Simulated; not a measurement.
# WYb2Si2, a composed functional: a self-consistent calculation at fixed positions

Program: an electronic-structure code (development build), plane waves with its own PAW datasets. The cell is a known structure type with other elements put in, then strained and with its atoms displaced. It was generated, and needn't be a real material.

## Input

Lengths are in Å, energies in eV and positions fractional. Keys for the starting density, mixing and convergence are left out.

```yaml
crystal:
  lattice:
    - [0.007305, 4.246412, 0.017629]
    - [4.229085, 0.007305, -0.00682]
    - [2.126535, 2.105302, -5.172947]
  atoms:
    - { symbol: W, position: [0.002291, 0.012245, 0.009197] }
    - { symbol: Yb, position: [0.736015, 0.256438, 0.506019] }
    - { symbol: Yb, position: [0.234661, 0.716244, 0.527302] }
    - { symbol: Si, position: [0.376082, 0.385081, 0.241761] }
    - { symbol: Si, position: [0.621919, 0.639572, 0.763936] }
kpoints:
  mp_grid: { grid: [5, 5, 4], shift: [0.5, 0.5, 0.0] }
magnetization:
  spin_polarized: false
scf:
  occupations: { method: fermi_dirac }
  lower_state_search: "off"
hamiltonian:
  pseudopotentials: { kind: paw }
  xc:
    exchange: { pbe: { weight: 1.0, kappa: 0.747, mu: 0.2296 } }
    correlation: { pbe: { weight: 1.0, beta: 0.0626 } }
basis:
  ecutwfc: 420
```

## Result

- Free energy: -39286.6671 eV per cell, -7857.3334 eV per atom (its zero depends on the PAW datasets)
- Energy extrapolated to zero smearing: -39286.5552 eV per cell
- Valence electrons: 70
- k-points at the start of the run: 51
- Spin: not polarised

Electrons near each atom are the smooth valence density's integral over a sphere (radii in Å: W 1.40, Yb 1.40, Si 1.40). The spheres may overlap, only waves up to 11 Å⁻¹ are summed, and the values aren't ionic charges.

| Atom | Electrons |
|---|---|
| W 1 | 11.89 |
| Yb 2 | 22.64 |
| Yb 3 | 22.64 |
| Si 4 | 3.63 |
| Si 5 | 3.76 |

Long-wave Fourier components of the smooth valence density, as its integral over the cell times exp(-iG·r), in electrons:

| h k l | d, Å | Re | Im |
|---|---|---|---|
| 0 0 1 | 5.178 | -29.8 | 3.70 |
| 1 0 0 | 3.940 | 6.77 | -0.14 |
| 0 1 1 | 3.920 | 8.58 | -1.02 |
| 1 0 1 | 3.917 | 8.82 | -0.68 |
| 0 1 0 | 3.911 | 1.92 | -0.92 |
| 1 1 1 | 3.002 | -23.3 | -3.72 |
| 1 -1 0 | 2.991 | -23.1 | 0.44 |
| 1 0 -1 | 2.690 | 5.17 | -0.14 |
| 0 1 2 | 2.679 | 7.29 | -1.36 |
| 0 1 -1 | 2.670 | 13.0 | 0.89 |
| 1 0 2 | 2.668 | 3.20 | -0.39 |
| 1 1 0 | 2.601 | 35.0 | 4.69 |
| 1 -1 -1 | 2.599 | 35.6 | 4.00 |
| 1 1 2 | 2.593 | 35.7 | -2.15 |

This state isn't known to be the ground state.
